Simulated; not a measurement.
# SbSe3SNa3, a composed functional: a self-consistent calculation at fixed positions

Program: an electronic-structure code (development build), plane waves with its own PAW datasets. The cell is a crystal's, with a point defect. It was generated, and needn't be a real material.

## Input

Lengths are in Å, energies in eV and positions fractional. Keys for the starting density, mixing and convergence are left out.

```yaml
crystal:
  lattice:
    - [-3.634766, 3.877218, 3.815883]
    - [3.6974, -3.73674, 3.738038]
    - [3.674946, 3.77692, -3.675405]
  atoms:
    - { symbol: Sb, position: [0.977949, 0.986717, 0.001678] }
    - { symbol: Se, position: [0.34791, 0.378979, 0.356639] }
    - { symbol: S, position: [0.600213, 0.018921, 0.97906] }
    - { symbol: Se, position: [0.006807, 0.00318, 0.658182] }
    - { symbol: Se, position: [0.044202, 0.67411, 0.994557] }
    - { symbol: Na, position: [0.963397, 0.457257, 0.482078] }
    - { symbol: Na, position: [0.448203, 0.954954, 0.475521] }
    - { symbol: Na, position: [0.484981, 0.470614, 0.026907] }
kpoints:
  mp_grid: { grid: [4, 4, 4], shift: [0.5, 0.0, 0.0] }
magnetization:
  spin_polarized: false
scf:
  occupations: { method: methfessel_paxton, width: 0.0474 }
  lower_state_search: "off"
hamiltonian:
  pseudopotentials: { kind: paw }
  xc: { exchange: { slater: 0.54, b88: 0.46 }, correlation: pbe }
basis:
  ecutwfc: 420
```

## Result

- Free energy: -27895.9170 eV per cell, -3486.9896 eV per atom (its zero depends on the PAW datasets)
- Energy extrapolated to zero smearing: -27895.9170 eV per cell
- Valence electrons: 96
- k-points at the start of the run: 32
- Spin: not polarised

Electrons near each atom are the smooth valence density's integral over a sphere (radii in Å: Sb 1.40, Se 1.40, S 1.32, Na 1.40). The spheres may overlap, only waves up to 11 Å⁻¹ are summed, and the values aren't ionic charges.

| Atom | Electrons |
|---|---|
| Sb 1 | 13.54 |
| Se 2 | 15.03 |
| S 3 | 5.15 |
| Se 4 | 15.15 |
| Se 5 | 15.29 |
| Na 6 | 8.21 |
| Na 7 | 8.21 |
| Na 8 | 8.22 |

Long-wave Fourier components of the smooth valence density, as its integral over the cell times exp(-iG·r), in electrons:

| h k l | d, Å | Re | Im |
|---|---|---|---|
| 1 0 0 | 5.475 | 20.2 | -13.0 |
| 0 0 1 | 5.335 | 6.65 | -1.68 |
| 0 1 0 | 5.318 | 6.47 | 1.59 |
| 1 -1 0 | 5.281 | 18.2 | -5.56 |
| 0 1 -1 | 5.277 | 9.29 | -3.50 |
| 1 0 -1 | 5.231 | 20.1 | -11.5 |
| 1 -1 1 | 3.825 | 7.70 | -7.98 |
| 1 1 -1 | 3.775 | 9.39 | 7.31 |
| 1 -1 -1 | 3.686 | 3.64 | -9.43 |
| 1 0 1 | 3.155 | 1.42 | 21.8 |
| 1 1 0 | 3.138 | 9.16 | 20.2 |
| 2 -1 0 | 3.115 | -0.06 | -16.6 |
| 2 0 -1 | 3.091 | -0.30 | -27.7 |
| 0 1 1 | 3.085 | -7.20 | 30.5 |

This state isn't known to be the ground state.
